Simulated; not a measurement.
# Ti2Nb, a composed functional: a self-consistent calculation at fixed positions

Program: an electronic-structure code (development build), plane waves with its own PAW datasets. The cell is a known structure type with other elements put in, at an estimated volume. It was generated, and needn't be a real material.

## Input

Lengths are in Å, energies in eV and positions fractional. Keys for the starting density, mixing and convergence are left out.

```yaml
crystal:
  lattice:
    - [0.0, 0.0, 3.834968]
    - [2.93036, 0.0, 0.0]
    - [1.46518, 4.248314, -1.917484]
  atoms:
    - { symbol: Ti, position: [0.339, 0.661, 0.678], spin: 1.0 }
    - { symbol: Ti, position: [0.661, 0.339, 0.322], spin: 1.0 }
    - { symbol: Nb, position: [0.0, 0.0, 0.0], spin: -1.0 }
kpoints:
  mp_grid: { grid: [3, 4, 3], shift: [0, 0, 0] }
magnetization:
  spin_polarized: true
scf:
  occupations: { method: gaussian, width: 0.048 }
hamiltonian:
  pseudopotentials: { kind: paw }
  xc: { preset: r2scan0, exx: 0.222 }
basis:
  ecutwfc: 500
```

## Result

- Free energy: -9568.1330 eV per cell, -3189.3777 eV per atom (its zero depends on the PAW datasets)
- Energy extrapolated to zero smearing: -9568.1326 eV per cell
- Valence electrons: 37
- Spin: collinear
- Total spin moment of the cell: about 2.0 μB

Electrons near each atom are the smooth valence density's integral over a sphere (radii in Å: Ti 1.40, Nb 1.40). The spheres may overlap, only waves up to 11 Å⁻¹ are summed, and the values aren't ionic charges. The spin moments are the program's own, from other spheres that don't overlap.

| Atom | Electrons | Spin moment, μB |
|---|---|---|
| Ti 1 | 11.14 | 0.85 |
| Ti 2 | 11.14 | 0.85 |
| Nb 3 | 11.66 | -0.29 |

Long-wave Fourier components of the smooth valence density, as its integral over the cell times exp(-iG·r), in electrons:

| h k l | d, Å | Re | Im |
|---|---|---|---|
| 0 0 1 | 4.248 | 1.29 | 0.00 |
| 1 0 0 | 3.495 | -0.70 | 0.00 |
| 1 0 -1 | 3.495 | -0.70 | 0.00 |
| 0 1 0 | 2.770 | -1.01 | 0.00 |
| 0 1 1 | 2.770 | -1.02 | 0.00 |
| 1 1 0 | 2.328 | 16.2 | 0.00 |
| 1 -1 -1 | 2.328 | 16.2 | 0.00 |
| 1 0 1 | 2.278 | 15.7 | 0.00 |
| 1 0 -2 | 2.278 | 15.6 | 0.00 |
| 0 0 2 | 2.124 | -2.25 | 0.00 |
| 1 1 1 | 2.042 | -0.46 | 0.00 |
| 1 1 -1 | 2.042 | -0.46 | 0.00 |
| 1 -1 0 | 2.042 | -0.46 | 0.00 |
| 1 -1 -2 | 2.042 | -0.46 | 0.00 |

This state isn't known to be the ground state.
